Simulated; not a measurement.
# K2Zn2As2, a composed functional: a self-consistent calculation at fixed positions

Program: an electronic-structure code (development build), plane waves with its own PAW datasets. The cell matches entry 7221178 of the Crystallography Open Database, at 0.978 times its volume per atom.

## Input

Lengths are in Å, energies in eV and positions fractional. Keys for the starting density, mixing and convergence are left out.

```yaml
crystal:
  lattice:
    - [4.19851368, 0.0, 0.0]
    - [-2.09925684, 3.63602203, 0.0]
    - [0.0, 0.0, 10.15782247]
  atoms:
    - { symbol: K, position: [0.0, 0.0, 0.0] }
    - { symbol: K, position: [0.0, 0.0, 0.5] }
    - { symbol: Zn, position: [0.3333, 0.6667, 0.75] }
    - { symbol: Zn, position: [0.6666, 0.3333, 0.25] }
    - { symbol: As, position: [0.3333, 0.6667, 0.25] }
    - { symbol: As, position: [0.6666, 0.3333, 0.75] }
kpoints:
  mp_grid: { grid: [5, 5, 2], shift: [0.0, 0.0, 0.5] }
magnetization:
  spin_polarized: false
scf:
  occupations: { method: fermi_dirac, width: 0.0724 }
  lower_state_search: "off"
hamiltonian:
  pseudopotentials: { kind: paw }
  xc: { exchange: { b88: 0.78, pbe: 0.22 }, correlation: pbesol }
basis:
  ecutwfc: 420
```

## Result

- Free energy: -19496.7068 eV per cell, -3249.4511 eV per atom (its zero depends on the PAW datasets)
- Energy extrapolated to zero smearing: -19496.7062 eV per cell
- Valence electrons: 72
- k-points at the start of the run: 9
- Spin: not polarised

Electrons near each atom are the smooth valence density's integral over a sphere (radii in Å: K 1.40, Zn 1.40, As 1.40). The spheres may overlap, only waves up to 11 Å⁻¹ are summed, and the values aren't ionic charges.

| Atom | Electrons |
|---|---|
| K 1 | 7.81 |
| K 2 | 7.81 |
| Zn 3 | 11.38 |
| Zn 4 | 11.38 |
| As 5 | 14.20 |
| As 6 | 14.20 |

Long-wave Fourier components of the smooth valence density, as its integral over the cell times exp(-iG·r), in electrons:

| h k l | d, Å | Re | Im |
|---|---|---|---|
| 0 0 2 | 5.079 | -32.7 | 0.00 |
| 0 1 0 | 3.636 | -8.85 | 0.00 |
| 1 0 0 | 3.636 | -8.86 | -0.01 |
| 1 -1 0 | 3.636 | -8.86 | -0.01 |
| 0 1 1 | 3.423 | 3.49 | 0.00 |
| 0 1 -1 | 3.423 | -3.49 | 0.00 |
| 1 0 1 | 3.423 | -3.49 | 0.00 |
| 1 0 -1 | 3.423 | 3.49 | 0.00 |
| 1 -1 1 | 3.423 | 3.49 | 0.00 |
| 1 -1 -1 | 3.423 | -3.49 | 0.00 |
| 0 1 2 | 2.957 | 28.3 | 0.00 |
| 0 1 -2 | 2.957 | 28.3 | 0.00 |
| 1 0 2 | 2.957 | 28.3 | 0.01 |
| 1 0 -2 | 2.957 | 28.3 | 0.01 |

This state isn't known to be the ground state.
